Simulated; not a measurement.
# Co4Sb4, r2SCAN: a self-consistent calculation at fixed positions

Program: an electronic-structure code (development build), plane waves with its own PAW datasets. The cell is a known structure type with other elements put in, at an estimated volume. It was generated, and needn't be a real material.

## Input

Lengths are in Å, energies in eV and positions fractional. Keys for the starting density, mixing and convergence are left out.

```yaml
crystal:
  lattice:
    - [5.837836, 0.0, 0.0]
    - [0.0, 3.775462, 0.0]
    - [0.0, 0.0, 6.18233]
  atoms:
    - { symbol: Co, position: [0.0053, 0.25, 0.1942] }
    - { symbol: Co, position: [0.4947, 0.75, 0.6942] }
    - { symbol: Co, position: [0.5053, 0.25, 0.3058] }
    - { symbol: Co, position: [0.9947, 0.75, 0.8058] }
    - { symbol: Sb, position: [0.1949, 0.25, 0.5915] }
    - { symbol: Sb, position: [0.3051, 0.75, 0.0915] }
    - { symbol: Sb, position: [0.6949, 0.25, 0.9085] }
    - { symbol: Sb, position: [0.8051, 0.75, 0.4085] }
kpoints:
  mp_grid: { grid: [3, 5, 3], shift: [0.5, 0.5, 0.5] }
magnetization:
  spin_polarized: true
  magnetic_field: 40.84
scf:
  occupations: { method: fermi_dirac }
hamiltonian:
  pseudopotentials: { kind: paw }
  xc: r2scan
basis:
  ecutwfc: 500
```

## Result

- Free energy: -46522.1959 eV per cell, -5815.2745 eV per atom (its zero depends on the PAW datasets)
- Energy extrapolated to zero smearing: -46522.1351 eV per cell
- Valence electrons: 128
- k-points at the start of the run: 12
- Spin: collinear
- Total spin moment of the cell: about 1.2 μB

Electrons near each atom are the smooth valence density's integral over a sphere (radii in Å: Co 1.39, Sb 1.40). The spheres may overlap, only waves up to 11 Å⁻¹ are summed, and the values aren't ionic charges. The spin moments are the program's own, from other spheres that don't overlap.

| Atom | Electrons | Spin moment, μB |
|---|---|---|
| Co 1 | 16.84 | 0.37 |
| Co 2 | 16.84 | 0.37 |
| Co 3 | 16.84 | 0.37 |
| Co 4 | 16.84 | 0.37 |
| Sb 5 | 13.30 | -0.01 |
| Sb 6 | 13.30 | -0.01 |
| Sb 7 | 13.30 | -0.01 |
| Sb 8 | 13.30 | -0.01 |

Long-wave Fourier components of the smooth valence density, as the integral over the cell of the density times exp(-iG·r), in electrons:

| h k l | d, Å | Re | Im |
|---|---|---|---|
| 1 0 1 | 4.245 | 7.22 | 0.00 |
| 1 0 -1 | 4.245 | 7.22 | 0.00 |
| 0 1 1 | 3.222 | -28.9 | 0.00 |
| 0 1 -1 | 3.222 | 28.9 | 0.00 |
| 0 0 2 | 3.091 | -24.5 | 0.00 |
| 2 0 0 | 2.919 | 23.2 | 0.00 |
| 1 1 1 | 2.821 | 26.0 | 0.00 |
| 1 1 -1 | 2.821 | 26.0 | 0.00 |
| 1 -1 1 | 2.821 | -26.0 | 0.00 |
| 1 -1 -1 | 2.821 | -26.0 | 0.00 |
| 1 0 2 | 2.732 | -29.0 | 0.00 |
| 1 0 -2 | 2.732 | 29.0 | 0.00 |
| 2 0 1 | 2.639 | 8.14 | 0.00 |
| 2 0 -1 | 2.639 | -8.14 | 0.00 |

This state isn't known to be the ground state.
